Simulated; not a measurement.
# Nd2Rh4Ge4, PBE +U: a self-consistent calculation at fixed positions

Program: an electronic-structure code (development build), plane waves with its own PAW datasets. The cell matches entry 1526433 of the Crystallography Open Database, at 1.038 times its volume per atom.

## Input

Lengths are in Å, energies in eV and positions fractional. Keys for the starting density, mixing and convergence are left out.

```yaml
crystal:
  lattice:
    - [0.0, 4.20526576, 0.0]
    - [2.10263288, -2.10263288, 5.24670949]
    - [-4.20526576, 0.0, 10.49341899]
  atoms:
    - { symbol: Nd, position: [0.0, 0.0, 0.0] }
    - { symbol: Nd, position: [0.5, 0.0, 0.5] }
    - { symbol: Rh, position: [0.125, 0.25, 0.625] }
    - { symbol: Rh, position: [0.625, 0.25, 0.125] }
    - { symbol: Rh, position: [0.375, 0.75, 0.875] }
    - { symbol: Rh, position: [0.875, 0.75, 0.375] }
    - { symbol: Ge, position: [0.18775, 0.3755, 0.18775] }
    - { symbol: Ge, position: [0.68775, 0.3755, 0.68775] }
    - { symbol: Ge, position: [0.31225, 0.6245, 0.31225] }
    - { symbol: Ge, position: [0.81225, 0.6245, 0.81225] }
kpoints:
  mp_grid: { grid: [5, 5, 3], shift: [0.0, 0.5, 0.5] }
magnetization:
  spin_polarized: true
scf:
  occupations: { method: gaussian, width: 0.0559 }
hamiltonian:
  pseudopotentials: { kind: paw }
  xc: pbe
  hubbard:
    projectors: all-electron-ortho-atomic
    sites: [{ species: Nd, l: f, u: 4.22, j: 0.8 }]
basis:
  ecutwfc: 420
```

## Result

- Free energy: -57463.2470 eV per cell, -5746.3247 eV per atom (its zero depends on the PAW datasets)
- Energy extrapolated to zero smearing: -57463.2429 eV per cell
- Valence electrons: 152
- k-points at the start of the run: 38 (the crystal's symmetry wasn't imposed)
- Spin: collinear
- Total spin moment of the cell: about 6.3 μB

Electrons near each atom are the smooth valence density's integral over a sphere (radii in Å: Nd 1.40, Rh 1.40, Ge 1.40). The spheres may overlap, only waves up to 11 Å⁻¹ are summed, and the values aren't ionic charges. The spin moments are the program's own, from other spheres that don't overlap.

| Atom | Electrons | Spin moment, μB |
|---|---|---|
| Nd 1 | 11.41 | 3.06 |
| Nd 2 | 11.41 | 3.06 |
| Rh 3 | 16.42 | 0.01 |
| Rh 4 | 16.42 | 0.01 |
| Rh 5 | 16.42 | 0.01 |
| Rh 6 | 16.42 | 0.01 |
| Ge 7 | 13.32 | 0.00 |
| Ge 8 | 13.32 | 0.00 |
| Ge 9 | 13.32 | 0.00 |
| Ge 10 | 13.32 | 0.00 |

Long-wave Fourier components of the smooth valence density, as its integral over the cell times exp(-iG·r), in electrons:

| h k l | d, Å | Re | Im |
|---|---|---|---|
| 0 1 2 | 5.247 | -36.7 | 0.00 |
| 0 0 2 | 3.904 | -14.1 | 0.00 |
| 1 0 1 | 3.904 | -14.1 | 0.00 |
| 1 -1 -1 | 3.904 | -14.1 | 0.00 |
| 0 1 0 | 3.904 | -14.1 | 0.00 |
| 1 0 -1 | 2.974 | 8.58 | 0.00 |
| 1 -1 1 | 2.974 | 8.58 | 0.00 |
| 0 1 4 | 2.689 | 36.4 | 0.00 |
| 1 1 3 | 2.689 | 36.4 | 0.00 |
| 1 -2 -3 | 2.689 | 36.4 | 0.00 |
| 0 2 2 | 2.689 | 36.4 | 0.00 |
| 0 2 4 | 2.623 | 12.5 | 0.00 |
| 1 0 3 | 2.587 | 47.8 | 0.00 |
| 1 -1 -3 | 2.587 | 47.8 | 0.00 |

This state isn't known to be the ground state. An open f shell has many self-consistent states, and a run often ends in a higher one.
